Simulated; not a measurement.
# Os2O4, PBEsol with spin-orbit coupling: a self-consistent calculation at fixed positions

Program: an electronic-structure code (development build), plane waves with its own PAW datasets. The cell is a known structure type with other elements put in, at an estimated volume. It was generated, and needn't be a real material.

## Input

Lengths are in Å, energies in eV and positions fractional. Keys for the starting density, mixing and convergence are left out.

```yaml
crystal:
  lattice:
    - [4.22640475, 0.0, 0.0]
    - [0.0, 4.22640475, 0.0]
    - [0.0, 0.0, 2.85626966]
  atoms:
    - { symbol: Os, position: [0.0, 0.0, 0.0], spin: 2, spin_axis: [0.0, 0.0, 1.0] }
    - { symbol: Os, position: [0.5, 0.5, 0.5], spin: 2, spin_axis: [0.0, 0.0, 1.0] }
    - { symbol: O, position: [0.307, 0.307, 0.0] }
    - { symbol: O, position: [0.193, 0.807, 0.5] }
    - { symbol: O, position: [0.693, 0.693, 0.0] }
    - { symbol: O, position: [0.807, 0.193, 0.5] }
kpoints:
  mp_grid: { grid: [4, 4, 6], shift: [0.0, 0.0, 0.0] }
magnetization:
  noncollinear: true
  spin_orbit: true
scf:
  occupations: { method: gaussian, width: 0.23 }
hamiltonian:
  pseudopotentials: { kind: paw_fr }
  xc: pbesol
basis:
  ecutwfc: 420
```

## Result

- Free energy: -24794.6788 eV per cell, -4132.4465 eV per atom (its zero depends on the PAW datasets)
- Energy extrapolated to zero smearing: -24794.6371 eV per cell
- Valence electrons: 56
- k-points at the start of the run: 24
- Spin: spinor wavefunctions, with every site's spin moment under 0.01 μB

Electrons near each atom are the smooth valence density's integral over a sphere (radii in Å: Os 1.40, O 0.95). The spheres may overlap, only waves up to 11 Å⁻¹ are summed, and the values aren't ionic charges.

| Atom | Electrons |
|---|---|
| Os 1 | 17.18 |
| Os 2 | 17.18 |
| O 3 | 6.12 |
| O 4 | 6.12 |
| O 5 | 6.12 |
| O 6 | 6.12 |

Long-wave Fourier components of the smooth valence density, as its integral over the cell times exp(-iG·r), in electrons:

| h k l | d, Å | Re | Im |
|---|---|---|---|
| 1 1 0 | 2.989 | 20.1 | 0.00 |
| 1 -1 0 | 2.989 | 20.1 | 0.00 |
| 0 1 1 | 2.366 | 8.50 | 0.00 |
| 0 1 -1 | 2.366 | 8.50 | 0.00 |
| 1 0 1 | 2.366 | 8.50 | 0.00 |
| 1 0 -1 | 2.366 | 8.50 | 0.00 |
| 0 2 0 | 2.113 | 1.65 | 0.00 |
| 2 0 0 | 2.113 | 1.65 | 0.00 |
| 1 1 1 | 2.065 | -11.0 | 0.00 |
| 1 1 -1 | 2.065 | -11.0 | 0.00 |
| 1 -1 1 | 2.065 | 11.0 | 0.00 |
| 1 -1 -1 | 2.065 | 11.0 | 0.00 |
| 1 2 0 | 1.890 | 7.01 | 0.00 |
| 1 -2 0 | 1.890 | -7.01 | 0.00 |

This state isn't known to be the ground state.
